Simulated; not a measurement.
# Ag5, r2SCAN: a self-consistent calculation at fixed positions

Program: an electronic-structure code (development build), plane waves with its own PAW datasets. The cell is a slab in vacuum. It was generated, and needn't be a real material.

## Input

Lengths are in Å, energies in eV and positions fractional. Keys for the starting density, mixing and convergence are left out.

```yaml
crystal:
  lattice:
    - [3.00986, 0.0, 0.0]
    - [-1.295051, -4.800163, 0.0]
    - [0.0, 0.0, 22.44209979]
  atoms:
    - { symbol: Ag, position: [0.836792, 0.20033, 0.37875244] }
    - { symbol: Ag, position: [0.512045, 0.623131, 0.44170112] }
    - { symbol: Ag, position: [0.24852, 0.062298, 0.5005154] }
    - { symbol: Ag, position: [0.921776, 0.563145, 0.56655056] }
    - { symbol: Ag, position: [0.53021, 0.963612, 0.62124756] }
kpoints:
  mp_grid: { grid: [6, 4, 1], shift: [0.0, 0.0, 0.0] }
magnetization:
  spin_polarized: false
scf:
  occupations: { method: fermi_dirac }
  lower_state_search: "off"
hamiltonian:
  pseudopotentials: { kind: paw }
  xc: r2scan
efield:
  axis: 3
  dipole_correction: true
basis:
  ecutwfc: 500
```

## Result

- Free energy: -38017.1738 eV per cell, -7603.4348 eV per atom (its zero depends on the PAW datasets)
- Energy extrapolated to zero smearing: -38017.1474 eV per cell
- Valence electrons: 95
- k-points at the start of the run: 14
- Spin: not polarised

Electrons near each atom are the smooth valence density's integral over a sphere (radii in Å: Ag 1.40). The spheres may overlap, only waves up to 11 Å⁻¹ are summed, and the values aren't ionic charges.

| Atom | Electrons |
|---|---|
| Ag 1 | 17.91 |
| Ag 2 | 17.96 |
| Ag 3 | 17.97 |
| Ag 4 | 17.99 |
| Ag 5 | 17.97 |

Long-wave Fourier components of the smooth valence density, as its integral over the cell times exp(-iG·r), in electrons:

| h k l | d, Å | Re | Im |
|---|---|---|---|
| 0 0 1 | 22.442 | -80.9 | 0.96 |
| 0 0 2 | 11.221 | 46.1 | -1.47 |
| 0 0 3 | 7.481 | -8.05 | 1.22 |
| 0 0 4 | 5.611 | -16.5 | -0.22 |
| 0 1 0 | 4.800 | 9.01 | -0.29 |
| 0 1 1 | 4.694 | -16.8 | 3.87 |
| 0 1 -1 | 4.694 | 6.04 | -7.08 |
| 0 0 5 | 4.488 | 20.8 | -1.29 |
| 0 1 2 | 4.413 | 13.0 | -1.63 |
| 0 1 -2 | 4.413 | -18.0 | 12.9 |
| 0 1 3 | 4.040 | -1.71 | -3.80 |
| 0 1 -3 | 4.040 | 17.4 | -12.1 |
| 0 0 6 | 3.740 | -9.87 | 2.88 |
| 0 1 4 | 3.647 | -7.58 | 7.19 |

This state isn't known to be the ground state.
